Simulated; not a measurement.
# In2Nb2, LDA with spin-orbit coupling: a self-consistent calculation at fixed positions

Program: an electronic-structure code (development build), plane waves with its own PAW datasets. The cell is a known structure type with other elements put in, at an estimated volume. It was generated, and needn't be a real material.

## Input

Lengths are in Å, energies in eV and positions fractional. Keys for the starting density, mixing and convergence are left out.

```yaml
crystal:
  lattice:
    - [3.990116, 0.0, 0.0]
    - [1.995058, -5.359356, 0.0]
    - [0.0, 0.0, -4.12452]
  atoms:
    - { symbol: In, position: [0.398, 0.204, 0.75] }
    - { symbol: In, position: [0.602, 0.796, 0.25] }
    - { symbol: Nb, position: [0.145, 0.71, 0.75] }
    - { symbol: Nb, position: [0.855, 0.29, 0.25] }
kpoints:
  mp_grid: { grid: [5, 4, 5], shift: [0.5, 0.0, 0.5] }
magnetization:
  noncollinear: true
  spin_orbit: true
scf:
  occupations: { method: fermi_dirac }
hamiltonian:
  pseudopotentials: { kind: paw_fr }
  xc: lda
basis:
  ecutwfc: 420
```

## Result

- Free energy: -19803.4580 eV per cell, -4950.8645 eV per atom (its zero depends on the PAW datasets)
- Energy extrapolated to zero smearing: -19803.4221 eV per cell
- Valence electrons: 52
- k-points at the start of the run: 33
- Spin: spinor wavefunctions, with every site's spin moment under 0.01 μB

Electrons near each atom are the smooth valence density's integral over a sphere (radii in Å: In 1.40, Nb 1.40). The spheres may overlap, only waves up to 11 Å⁻¹ are summed, and the values aren't ionic charges.

| Atom | Electrons |
|---|---|
| In 1 | 11.75 |
| In 2 | 11.75 |
| Nb 3 | 11.09 |
| Nb 4 | 11.09 |

Long-wave Fourier components of the smooth valence density, as its integral over the cell times exp(-iG·r), in electrons:

| h k l | d, Å | Re | Im |
|---|---|---|---|
| 0 1 0 | 5.359 | 0.91 | 0.00 |
| 1 0 0 | 3.739 | -4.17 | 0.00 |
| 1 1 0 | 3.739 | -4.17 | 0.00 |
| 0 1 1 | 3.269 | 1.39 | 0.00 |
| 0 1 -1 | 3.269 | -1.39 | 0.00 |
| 1 0 1 | 2.770 | 18.0 | 0.00 |
| 1 0 -1 | 2.770 | -18.0 | 0.00 |
| 1 1 1 | 2.770 | -18.0 | 0.00 |
| 1 1 -1 | 2.770 | 18.0 | 0.00 |
| 0 2 0 | 2.680 | -21.5 | 0.00 |
| 1 -1 0 | 2.662 | -5.89 | 0.00 |
| 1 2 0 | 2.662 | -5.89 | 0.00 |
| 0 2 1 | 2.247 | 10.4 | 0.00 |
| 0 2 -1 | 2.247 | -10.4 | 0.00 |

This state isn't known to be the ground state.
